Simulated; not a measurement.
# F18Rb6K3Cr3, LDA: a self-consistent calculation at fixed positions

Program: an electronic-structure code (development build), plane waves with its own PAW datasets. The cell is a slab in vacuum. It was generated, and needn't be a real material.

## Input

Lengths are in Å, energies in eV and positions fractional. Keys for the starting density, mixing and convergence are left out.

```yaml
crystal:
  lattice:
    - [6.356815, 0.0, 0.0]
    - [3.106011, 5.570333, 0.0]
    - [0.0, 0.0, 31.16361685]
  atoms:
    - { symbol: F, position: [0.968487, 0.429352, 0.35435814] }
    - { symbol: F, position: [0.281896, 0.823717, 0.51670971] }
    - { symbol: F, position: [0.619095, 0.154091, 0.67754213] }
    - { symbol: F, position: [0.438927, 0.983092, 0.35024409] }
    - { symbol: F, position: [0.729624, 0.342347, 0.5144855] }
    - { symbol: F, position: [0.051249, 0.703691, 0.68065311] }
    - { symbol: F, position: [0.278654, 0.847537, 0.27419497] }
    - { symbol: F, position: [0.621785, 0.168411, 0.44424676] }
    - { symbol: F, position: [0.878604, 0.58146, 0.60310574] }
    - { symbol: F, position: [0.830525, 0.260628, 0.27804645] }
    - { symbol: F, position: [0.118593, 0.617552, 0.44324823] }
    - { symbol: F, position: [0.466168, 0.013337, 0.60543807] }
    - { symbol: F, position: [0.293533, 0.257569, 0.27653275] }
    - { symbol: F, position: [0.592777, 0.62381, 0.44164731] }
    - { symbol: F, position: [0.902124, 0.987022, 0.6104071] }
    - { symbol: F, position: [0.963879, 0.980487, 0.34493889] }
    - { symbol: F, position: [0.232959, 0.364109, 0.51211956] }
    - { symbol: F, position: [0.602572, 0.68806, 0.68270832] }
    - { symbol: Rb, position: [0.452405, 0.466615, 0.34984886] }
    - { symbol: Rb, position: [0.73998, 0.849613, 0.52441538] }
    - { symbol: Rb, position: [0.084608, 0.181305, 0.69407103] }
    - { symbol: Rb, position: [0.815466, 0.763886, 0.27275396] }
    - { symbol: Rb, position: [0.095793, 0.149908, 0.4396766] }
    - { symbol: Rb, position: [0.412587, 0.535173, 0.60412971] }
    - { symbol: K, position: [0.763828, 0.840763, 0.3964218] }
    - { symbol: K, position: [0.072282, 0.169437, 0.56111568] }
    - { symbol: K, position: [0.394362, 0.511194, 0.72724604] }
    - { symbol: Cr, position: [0.122524, 0.124718, 0.31497662] }
    - { symbol: Cr, position: [0.407372, 0.49655, 0.47922621] }
    - { symbol: Cr, position: [0.748281, 0.853421, 0.6512796] }
kpoints:
  mp_grid: { grid: [3, 3, 1], shift: [0.5, 0.0, 0.0] }
magnetization:
  spin_polarized: false
scf:
  occupations: { method: fermi_dirac, width: 0.0382 }
  lower_state_search: "off"
hamiltonian:
  pseudopotentials: { kind: paw }
  xc: lda
efield:
  axis: 3
  dipole_correction: true
basis:
  ecutwfc: 420
```

## Result

- Free energy: -47790.8484 eV per cell, -1593.0283 eV per atom (its zero depends on the PAW datasets)
- Energy extrapolated to zero smearing: -47790.6197 eV per cell
- Valence electrons: 249
- k-points at the start of the run: 5
- Spin: not polarised

Electrons near each atom are the smooth valence density's integral over a sphere (radii in Å: F 0.96, Rb 1.40, K 1.40, Cr 1.40). The spheres may overlap, only waves up to 11 Å⁻¹ are summed, and the values aren't ionic charges.

| Atom | Electrons |
|---|---|
| F 1 | 6.62 |
| F 2 | 6.63 |
| F 3 | 6.69 |
| F 4 | 6.64 |
| F 5 | 6.64 |
| F 6 | 6.68 |
| F 7 | 6.60 |
| F 8 | 6.63 |
| F 9 | 6.63 |
| F 10 | 6.60 |
| F 11 | 6.65 |
| F 12 | 6.63 |
| F 13 | 6.59 |
| F 14 | 6.62 |
| F 15 | 6.65 |
| F 16 | 6.67 |
| F 17 | 6.65 |
| F 18 | 6.66 |
| Rb 19 | 7.42 |
| Rb 20 | 7.42 |
| Rb 21 | 7.41 |
| Rb 22 | 7.41 |
| Rb 23 | 7.42 |
| Rb 24 | 7.42 |
| K 25 | 7.97 |
| K 26 | 7.95 |
| K 27 | 7.86 |
| Cr 28 | 13.51 |
| Cr 29 | 13.28 |
| Cr 30 | 13.78 |

Long-wave Fourier components of the smooth valence density, as its integral over the cell times exp(-iG·r), in electrons:

| h k l | d, Å | Re | Im |
|---|---|---|---|
| 0 0 1 | 31.164 | -159 | -11.9 |
| 0 0 2 | 15.582 | 0.52 | 0.58 |
| 0 0 3 | 10.388 | 55.3 | 13.3 |
| 0 0 4 | 7.791 | 1.58 | -0.57 |
| 0 0 5 | 6.233 | -48.8 | -23.3 |
| 0 1 0 | 5.570 | 7.77 | 1.66 |
| 1 0 0 | 5.552 | 1.28 | 0.86 |
| 1 1 0 | 5.490 | -0.09 | 2.82 |
| 0 1 1 | 5.483 | -17.7 | -10.9 |
| 0 1 -1 | 5.483 | 18.6 | 6.65 |
| 1 0 1 | 5.466 | -12.6 | -15.5 |
| 1 0 -1 | 5.466 | 19.2 | 10.1 |
| 1 1 1 | 5.407 | -22.8 | -7.74 |
| 1 1 -1 | 5.407 | 19.5 | -4.06 |

This state isn't known to be the ground state.
